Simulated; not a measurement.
# K2La2O4, PBEsol: a self-consistent calculation at fixed positions

Program: an electronic-structure code (development build), plane waves with its own PAW datasets. The cell is strained, with displaced atoms. It was generated, and needn't be a real material.

## Input

Lengths are in Å, energies in eV and positions fractional. Keys for the starting density, mixing and convergence are left out.

```yaml
crystal:
  lattice:
    - [5.399072, 3.188771, -0.012875]
    - [-1.86296, 3.298356, -0.034297]
    - [-1.813271, 1.061386, 6.180075]
  atoms:
    - { symbol: K, position: [0.998864, 0.983684, 0.01204] }
    - { symbol: K, position: [0.506696, 0.510959, 0.989581] }
    - { symbol: La, position: [0.244467, 0.217717, 0.509915] }
    - { symbol: La, position: [0.742052, 0.769116, 0.500255] }
    - { symbol: O, position: [0.117768, 0.664507, 0.71201] }
    - { symbol: O, position: [0.637349, 0.159777, 0.699638] }
    - { symbol: O, position: [0.379133, 0.881682, 0.286791] }
    - { symbol: O, position: [0.889666, 0.347936, 0.284607] }
kpoints:
  mp_grid: { grid: [3, 5, 3], shift: [0.0, 0.5, 0.5] }
magnetization:
  spin_polarized: false
scf:
  occupations: { method: fermi_dirac }
  lower_state_search: "off"
hamiltonian:
  pseudopotentials: { kind: paw }
  xc: pbesol
basis:
  ecutwfc: 420
```

## Result

- Free energy: -17608.7553 eV per cell, -2201.0944 eV per atom (its zero depends on the PAW datasets)
- Energy extrapolated to zero smearing: -17608.7553 eV per cell
- Valence electrons: 64
- k-points at the start of the run: 23
- Spin: not polarised

Electrons near each atom are the smooth valence density's integral over a sphere (radii in Å: K 1.40, La 1.40, O 0.95). The spheres may overlap, only waves up to 11 Å⁻¹ are summed, and the values aren't ionic charges.

| Atom | Electrons |
|---|---|
| K 1 | 7.91 |
| K 2 | 7.89 |
| La 3 | 8.28 |
| La 4 | 8.29 |
| O 5 | 5.60 |
| O 6 | 5.61 |
| O 7 | 5.59 |
| O 8 | 5.59 |

Long-wave Fourier components of the smooth valence density, as the integral over the cell of the density times exp(-iG·r), in electrons:

| h k l | d, Å | Re | Im |
|---|---|---|---|
| 0 0 1 | 6.194 | -7.28 | 0.25 |
| 1 0 0 | 6.178 | 0.69 | 0.58 |
| 1 0 -1 | 4.801 | 0.51 | 0.64 |
| 1 0 1 | 4.044 | 0.02 | -0.59 |
| 0 1 0 | 3.640 | 2.66 | 0.44 |
| 0 1 1 | 3.603 | -2.73 | -0.14 |
| 1 1 0 | 3.230 | 4.22 | -1.05 |
| 1 -1 -1 | 3.160 | 3.42 | -0.53 |
| 0 0 2 | 3.097 | 2.56 | -1.52 |
| 2 0 0 | 3.089 | 2.75 | -1.10 |
| 1 1 1 | 3.067 | 0.34 | 2.14 |
| 1 -1 0 | 3.050 | 0.37 | -1.21 |
| 1 0 -2 | 2.979 | -1.16 | 1.61 |
| 2 0 -1 | 2.974 | 0.38 | 2.42 |

This state isn't known to be the ground state.
